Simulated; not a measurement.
# Pb4Bi3, a composed functional: a self-consistent calculation at fixed positions

Program: an electronic-structure code (development build), plane waves with its own PAW datasets. The cell is a known structure type with other elements put in, then strained and with its atoms displaced. It was generated, and needn't be a real material.

## Input

Lengths are in Å, energies in eV and positions fractional. Keys for the starting density, mixing and convergence are left out.

```yaml
crystal:
  lattice:
    - [-0.004588, 4.687426, 0.003986]
    - [7.254953, -2.350614, 0.142441]
    - [1.488671, -0.006481, -5.868393]
  atoms:
    - { symbol: Pb, position: [0.427331, 0.847145, 0.318084] }
    - { symbol: Pb, position: [0.560476, 0.145677, 0.668976] }
    - { symbol: Bi, position: [0.030531, 0.003735, 0.997054] }
    - { symbol: Pb, position: [0.176147, 0.35928, 0.192361] }
    - { symbol: Pb, position: [0.846457, 0.647762, 0.803269] }
    - { symbol: Bi, position: [0.223072, 0.436033, 0.647266] }
    - { symbol: Bi, position: [0.780733, 0.548639, 0.360768] }
kpoints:
  mp_grid: { grid: [4, 3, 3], shift: [0.5, 0.0, 0.0] }
magnetization:
  spin_polarized: false
scf:
  occupations: { method: fermi_dirac }
  lower_state_search: "off"
hamiltonian:
  pseudopotentials: { kind: paw }
  xc: { exchange: { b88: 0.8, rpw86: 0.2 }, correlation: pbe }
basis:
  ecutwfc: 420
```

## Result

- Free energy: -85176.1488 eV per cell, -12168.0213 eV per atom (its zero depends on the PAW datasets)
- Energy extrapolated to zero smearing: -85176.0829 eV per cell
- Valence electrons: 101
- k-points at the start of the run: 18
- Spin: not polarised

Electrons near each atom are the smooth valence density's integral over a sphere (radii in Å: Pb 1.40, Bi 1.40). The spheres may overlap, only waves up to 11 Å⁻¹ are summed, and the values aren't ionic charges.

| Atom | Electrons |
|---|---|
| Pb 1 | 12.07 |
| Pb 2 | 12.09 |
| Bi 3 | 12.96 |
| Pb 4 | 12.13 |
| Pb 5 | 12.10 |
| Bi 6 | 13.07 |
| Bi 7 | 13.08 |

Long-wave Fourier components of the smooth valence density, as its integral over the cell times exp(-iG·r), in electrons:

| h k l | d, Å | Re | Im |
|---|---|---|---|
| 0 1 0 | 7.066 | -12.0 | -0.83 |
| 0 0 1 | 5.897 | -5.53 | 0.29 |
| 0 1 1 | 5.136 | 20.8 | 1.20 |
| 1 -1 0 | 4.451 | 4.16 | -2.68 |
| 1 0 0 | 4.447 | 6.35 | -3.57 |
| 0 1 -1 | 4.094 | 7.86 | 0.01 |
| 1 -1 -1 | 3.684 | 7.72 | -1.35 |
| 1 0 1 | 3.676 | 11.5 | -1.39 |
| 0 2 0 | 3.533 | 13.9 | 0.87 |
| 1 0 -1 | 3.437 | 22.7 | -3.55 |
| 1 -1 1 | 3.434 | 24.3 | 0.20 |
| 0 2 1 | 3.388 | 21.9 | -0.50 |
| 1 -2 0 | 3.325 | -17.7 | 0.12 |
| 1 1 0 | 3.320 | -20.1 | -0.88 |

This state isn't known to be the ground state.
